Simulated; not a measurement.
# YB2, PBE: a self-consistent calculation at fixed positions

Program: an electronic-structure code (development build), plane waves with its own PAW datasets. The cell is a known structure type with other elements put in, at an estimated volume. It was generated, and needn't be a real material.

## Input

Lengths are in Å, energies in eV and positions fractional. Keys for the starting density, mixing and convergence are left out.

```yaml
crystal:
  lattice:
    - [0.0, 2.622737, 2.622737]
    - [2.622737, 0.0, 2.622737]
    - [2.622737, 2.622737, 0.0]
  atoms:
    - { symbol: "Y", position: [0.0, 0.0, 0.0] }
    - { symbol: B, position: [0.25, 0.25, 0.25] }
    - { symbol: B, position: [0.75, 0.75, 0.75] }
kpoints:
  mp_grid: { grid: [6, 6, 6], shift: [0.0, 0.0, 0.0] }
magnetization:
  spin_polarized: false
scf:
  occupations: { method: fermi_dirac }
  lower_state_search: "off"
hamiltonian:
  pseudopotentials: { kind: paw }
  xc: pbe
basis:
  ecutwfc: 420
```

## Result

- Free energy: -4155.5397 eV per cell, -1385.1799 eV per atom (its zero depends on the PAW datasets)
- Energy extrapolated to zero smearing: -4155.5211 eV per cell
- Valence electrons: 17
- k-points at the start of the run: 16
- Spin: not polarised

Electrons near each atom are the smooth valence density's integral over a sphere (radii in Å: Y 1.40, B 1.15). The spheres may overlap, only waves up to 11 Å⁻¹ are summed, and the values aren't ionic charges.

| Atom | Electrons |
|---|---|
| Y 1 | 9.87 |
| B 2 | 2.73 |
| B 3 | 2.73 |

Long-wave Fourier components of the smooth valence density, as its integral over the cell times exp(-iG·r), in electrons:

| h k l | d, Å | Re | Im |
|---|---|---|---|
| 0 0 1 | 3.029 | 5.40 | 0.00 |
| 0 1 0 | 3.029 | 5.40 | 0.00 |
| 1 0 0 | 3.029 | 5.40 | 0.00 |
| 1 1 1 | 3.029 | 5.40 | 0.00 |
| 0 1 1 | 2.623 | 2.44 | 0.00 |
| 1 0 1 | 2.623 | 2.44 | 0.00 |
| 1 1 0 | 2.623 | 2.44 | 0.00 |
| 0 1 -1 | 1.855 | 3.01 | 0.00 |
| 1 0 -1 | 1.855 | 3.01 | 0.00 |
| 1 1 2 | 1.855 | 3.01 | 0.00 |
| 1 2 1 | 1.855 | 3.01 | 0.00 |
| 1 -1 0 | 1.855 | 3.01 | 0.00 |
| 2 1 1 | 1.855 | 3.01 | 0.00 |
| 0 1 2 | 1.582 | 1.49 | 0.00 |

This state isn't known to be the ground state.
